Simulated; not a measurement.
# Rb2Se6W, revPBE: a self-consistent calculation at fixed positions

Program: an electronic-structure code (development build), plane waves with its own PAW datasets. The cell is a known structure type with other elements put in, at an estimated volume. It was generated, and needn't be a real material.

## Input

Lengths are in Å, energies in eV and positions fractional. Keys for the starting density, mixing and convergence are left out.

```yaml
crystal:
  lattice:
    - [0.0, 5.04103297, 5.04103297]
    - [5.04103297, 0.0, 5.04103297]
    - [5.04103297, 5.04103297, 0.0]
  atoms:
    - { symbol: Rb, position: [0.25, 0.25, 0.25] }
    - { symbol: Rb, position: [0.75, 0.75, 0.75] }
    - { symbol: Se, position: [0.75979, 0.24021, 0.24021] }
    - { symbol: Se, position: [0.24021, 0.75979, 0.24021] }
    - { symbol: Se, position: [0.24021, 0.75979, 0.75979] }
    - { symbol: Se, position: [0.75979, 0.24021, 0.75979] }
    - { symbol: Se, position: [0.24021, 0.24021, 0.75979] }
    - { symbol: Se, position: [0.75979, 0.75979, 0.24021] }
    - { symbol: W, position: [0.0, 0.0, 0.0] }
kpoints:
  mp_grid: { grid: [3, 3, 3], shift: [0.0, 0.0, 0.0] }
magnetization:
  spin_polarized: false
scf:
  occupations: { method: fermi_dirac }
  lower_state_search: "off"
hamiltonian:
  pseudopotentials: { kind: paw }
  xc: revpbe
basis:
  ecutwfc: 420
```

## Result

- Free energy: -49780.7895 eV per cell, -5531.1988 eV per atom (its zero depends on the PAW datasets)
- Energy extrapolated to zero smearing: -49780.6126 eV per cell
- Valence electrons: 128
- k-points at the start of the run: 4
- Spin: not polarised

Electrons near each atom are the smooth valence density's integral over a sphere (radii in Å: Rb 1.40, Se 1.40, W 1.40). The spheres may overlap, only waves up to 11 Å⁻¹ are summed, and the values aren't ionic charges.

| Atom | Electrons |
|---|---|
| Rb 1 | 7.48 |
| Rb 2 | 7.48 |
| Se 3 | 14.96 |
| Se 4 | 14.96 |
| Se 5 | 14.96 |
| Se 6 | 14.96 |
| Se 7 | 14.96 |
| Se 8 | 14.96 |
| W 9 | 12.65 |

Long-wave Fourier components of the smooth valence density, as its integral over the cell times exp(-iG·r), in electrons:

| h k l | d, Å | Re | Im |
|---|---|---|---|
| 0 0 1 | 5.821 | 16.7 | 0.00 |
| 0 1 0 | 5.821 | 16.7 | 0.00 |
| 1 0 0 | 5.821 | 16.7 | 0.00 |
| 1 1 1 | 5.821 | 16.7 | 0.00 |
| 0 1 1 | 5.041 | 25.4 | 0.00 |
| 1 0 1 | 5.041 | 25.4 | 0.00 |
| 1 1 0 | 5.041 | 25.4 | 0.00 |
| 0 1 -1 | 3.564 | -5.01 | 0.00 |
| 1 0 -1 | 3.564 | -5.01 | 0.00 |
| 1 1 2 | 3.564 | -5.01 | 0.00 |
| 1 2 1 | 3.564 | -5.01 | 0.00 |
| 1 -1 0 | 3.564 | -5.01 | 0.00 |
| 2 1 1 | 3.564 | -5.01 | 0.00 |
| 0 1 2 | 3.040 | 5.99 | 0.00 |

This state isn't known to be the ground state.
